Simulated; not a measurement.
# Al2La6, a composed functional: a self-consistent calculation at fixed positions

Program: an electronic-structure code (development build), plane waves with its own PAW datasets. The cell is a known structure type with other elements put in, at an estimated volume. It was generated, and needn't be a real material.

## Input

Lengths are in Å, energies in eV and positions fractional. Keys for the starting density, mixing and convergence are left out.

```yaml
crystal:
  lattice:
    - [7.165217, 0.0, 0.0]
    - [-3.582609, 6.205263, 0.0]
    - [0.0, 0.0, 5.545591]
  atoms:
    - { symbol: Al, position: [0.3333, 0.6667, 0.25] }
    - { symbol: Al, position: [0.6666, 0.3333, 0.75] }
    - { symbol: La, position: [0.8238, 0.6476, 0.25] }
    - { symbol: La, position: [0.1762, 0.8238, 0.75] }
    - { symbol: La, position: [0.3524, 0.1762, 0.25] }
    - { symbol: La, position: [0.1762, 0.3524, 0.75] }
    - { symbol: La, position: [0.8238, 0.1762, 0.25] }
    - { symbol: La, position: [0.6476, 0.8238, 0.75] }
kpoints:
  mp_grid: { grid: [2, 2, 2], shift: [0, 0, 0] }
magnetization:
  spin_polarized: false
scf:
  occupations: { method: fermi_dirac, width: 0.0357 }
hamiltonian:
  pseudopotentials: { kind: paw }
  xc: { exchange: pbesol, correlation: pbesol, exx: { coeff: 0.159 } }
basis:
  ecutwfc: 420
```

## Result

The hybrid ran on the mesh above. Its free energy and density were then corrected to a 3×3×3 mesh, by adding the change that a PBEsol run showed between the two meshes.

- Free energy: -38131.2781 eV per cell, -4766.4098 eV per atom (its zero depends on the PAW datasets)
- Valence electrons: 72
- k-points at the start of the run: 6
- Spin: not polarised

Electrons near each atom are the smooth valence density's integral over a sphere (radii in Å: Al 1.40, La 1.40). The spheres may overlap, only waves up to 11 Å⁻¹ are summed, and the values aren't ionic charges.

| Atom | Electrons |
|---|---|
| Al 1 | 1.90 |
| Al 2 | 1.90 |
| La 3 | 8.26 |
| La 4 | 8.26 |
| La 5 | 8.26 |
| La 6 | 8.26 |
| La 7 | 8.26 |
| La 8 | 8.26 |

Long-wave Fourier components of the smooth valence density, as its integral over the cell times exp(-iG·r), in electrons:

| h k l | d, Å | Re | Im |
|---|---|---|---|
| 0 1 0 | 6.205 | 2.76 | 0.00 |
| 1 0 0 | 6.205 | 2.77 | -0.01 |
| 1 -1 0 | 6.205 | 2.77 | -0.01 |
| 0 1 1 | 4.135 | -9.84 | 0.00 |
| 0 1 -1 | 4.135 | 9.84 | 0.00 |
| 1 0 1 | 4.135 | 9.85 | -0.01 |
| 1 0 -1 | 4.135 | -9.85 | 0.01 |
| 1 -1 1 | 4.135 | -9.85 | 0.01 |
| 1 -1 -1 | 4.135 | 9.85 | -0.01 |
| 1 1 0 | 3.583 | -7.94 | -0.01 |
| 1 -2 0 | 3.583 | -7.94 | -0.01 |
| 2 -1 0 | 3.583 | -7.92 | -0.01 |
| 0 2 0 | 3.103 | -12.7 | 0.00 |
| 2 0 0 | 3.103 | -12.7 | -0.02 |

This state isn't known to be the ground state.
